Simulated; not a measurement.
# H4Ti2Fe2, r2SCANh: a self-consistent calculation at fixed positions

Program: an electronic-structure code (development build), plane waves with its own PAW datasets. The cell is strained, with displaced atoms. It was generated, and needn't be a real material.

## Input

Lengths are in Å, energies in eV and positions fractional. Keys for the starting density, mixing and convergence are left out.

```yaml
crystal:
  lattice:
    - [4.619974, -0.037192, -0.017795]
    - [-0.602536, 4.607083, -0.011664]
    - [-0.010716, -0.008419, 2.815454]
  atoms:
    - { symbol: H, position: [0.997163, 0.988585, 0.96923] }
    - { symbol: Ti, position: [0.28639, 0.250094, 0.553762] }
    - { symbol: Ti, position: [0.725666, 0.755564, 0.458435] }
    - { symbol: H, position: [0.510713, 0.017095, 0.031909] }
    - { symbol: H, position: [0.037303, 0.516289, 0.464603] }
    - { symbol: H, position: [0.50171, 0.503875, 0.960228] }
    - { symbol: Fe, position: [0.223459, 0.762704, 0.030504] }
    - { symbol: Fe, position: [0.808168, 0.250331, 0.965803] }
kpoints:
  mp_grid: { grid: [2, 2, 4], shift: [0, 0, 0] }
magnetization:
  spin_polarized: false
scf:
  occupations: { method: fermi_dirac }
hamiltonian:
  pseudopotentials: { kind: paw }
  xc: r2scanh
basis:
  ecutwfc: 500
```

## Result

The hybrid ran on the mesh above. Its free energy and density were then corrected to a 4×4×6 mesh, by adding the change that an r2SCAN run showed between the two meshes.

- Free energy: -14040.5971 eV per cell, -1755.0746 eV per atom (its zero depends on the PAW datasets)
- Valence electrons: 60
- k-points at the start of the run: 12
- Spin: not polarised

Electrons near each atom are the smooth valence density's integral over a sphere (radii in Å: H 0.66, Ti 1.40, Fe 1.40). The spheres may overlap, only waves up to 11 Å⁻¹ are summed, and the values aren't ionic charges.

| Atom | Electrons |
|---|---|
| H 1 | 0.81 |
| Ti 2 | 11.25 |
| Ti 3 | 11.17 |
| H 4 | 0.77 |
| H 5 | 0.71 |
| H 6 | 0.73 |
| Fe 7 | 16.37 |
| Fe 8 | 16.30 |

Long-wave Fourier components of the smooth valence density, as its integral over the cell times exp(-iG·r), in electrons:

| h k l | d, Å | Re | Im |
|---|---|---|---|
| 0 1 0 | 4.602 | 1.40 | 0.02 |
| 1 0 0 | 4.576 | 3.61 | -0.69 |
| 1 -1 0 | 3.494 | -7.83 | 1.12 |
| 1 1 0 | 3.042 | 7.98 | -2.00 |
| 0 0 1 | 2.815 | 9.74 | 0.79 |
| 0 1 -1 | 2.408 | -5.94 | 0.09 |
| 1 0 -1 | 2.407 | 6.61 | -0.77 |
| 0 1 1 | 2.395 | 9.08 | -0.39 |
| 1 0 1 | 2.389 | 5.71 | -0.41 |
| 0 2 0 | 2.301 | -28.2 | 1.79 |
| 2 0 0 | 2.288 | -24.5 | 3.73 |
| 1 -1 -1 | 2.194 | -25.6 | 0.38 |
| 1 -1 1 | 2.190 | -26.5 | 1.74 |
| 1 -2 0 | 2.180 | -3.82 | -0.07 |

This state isn't known to be the ground state.
